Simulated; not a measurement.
# Ga2Au2Mn2, BLYP with spin-orbit coupling: a self-consistent calculation at fixed positions

Program: an electronic-structure code (development build), plane waves with its own PAW datasets. The cell is a known structure type with other elements put in, then strained and with its atoms displaced. It was generated, and needn't be a real material.

## Input

Lengths are in Å, energies in eV and positions fractional. Keys for the starting density, mixing and convergence are left out.

```yaml
crystal:
  lattice:
    - [4.454609, 0.000234, -0.00295]
    - [-2.227102, 3.861308, -0.006665]
    - [-0.0038, -0.01211, 5.800613]
  atoms:
    - { symbol: Ga, position: [0.331985, 0.670124, 0.748796] }
    - { symbol: Ga, position: [0.673189, 0.341078, 0.257627] }
    - { symbol: Au, position: [0.347153, 0.674997, 0.249876] }
    - { symbol: Au, position: [0.660818, 0.332234, 0.75248] }
    - { symbol: Mn, position: [0.994395, 0.004112, 0.994361] }
    - { symbol: Mn, position: [0.99878, 0.004097, 0.494651] }
kpoints:
  mp_grid: { grid: [5, 5, 3], shift: [0.0, 0.5, 0.0] }
magnetization:
  noncollinear: true
  spin_orbit: true
scf:
  occupations: { method: fermi_dirac, width: 0.0671 }
hamiltonian:
  pseudopotentials: { kind: paw_fr }
  xc: blyp
basis:
  ecutwfc: 420
```

## Result

- Free energy: -41824.1551 eV per cell, -6970.6925 eV per atom (its zero depends on the PAW datasets)
- Energy extrapolated to zero smearing: -41824.0525 eV per cell
- Valence electrons: 94
- k-points at the start of the run: 38
- Spin: spinor wavefunctions, with every site's spin moment under 0.01 μB

Electrons near each atom are the smooth valence density's integral over a sphere (radii in Å: Ga 1.40, Au 1.40, Mn 1.40). The spheres may overlap, only waves up to 11 Å⁻¹ are summed, and the values aren't ionic charges.

| Atom | Electrons |
|---|---|
| Ga 1 | 12.09 |
| Ga 2 | 12.09 |
| Au 3 | 17.97 |
| Au 4 | 17.97 |
| Mn 5 | 14.13 |
| Mn 6 | 14.13 |

Long-wave Fourier components of the smooth valence density, as its integral over the cell times exp(-iG·r), in electrons:

| h k l | d, Å | Re | Im |
|---|---|---|---|
| 0 0 1 | 5.801 | -0.37 | 0.04 |
| 0 1 0 | 3.861 | -0.01 | 0.06 |
| 1 0 0 | 3.859 | -1.54 | 1.06 |
| 1 -1 0 | 3.858 | 0.06 | 0.96 |
| 0 1 -1 | 3.221 | -5.51 | 0.07 |
| 1 0 -1 | 3.218 | 4.28 | -0.15 |
| 1 -1 1 | 3.214 | 5.81 | 0.13 |
| 1 -1 -1 | 3.211 | -5.50 | 0.82 |
| 0 1 1 | 3.208 | 5.82 | 0.25 |
| 1 0 1 | 3.208 | -4.00 | 0.38 |
| 0 0 2 | 2.900 | -20.2 | 2.48 |
| 0 1 -2 | 2.324 | 32.4 | -1.66 |
| 1 0 -2 | 2.322 | 35.3 | -0.72 |
| 1 -1 2 | 2.319 | 34.2 | 1.68 |

This state isn't known to be the ground state.
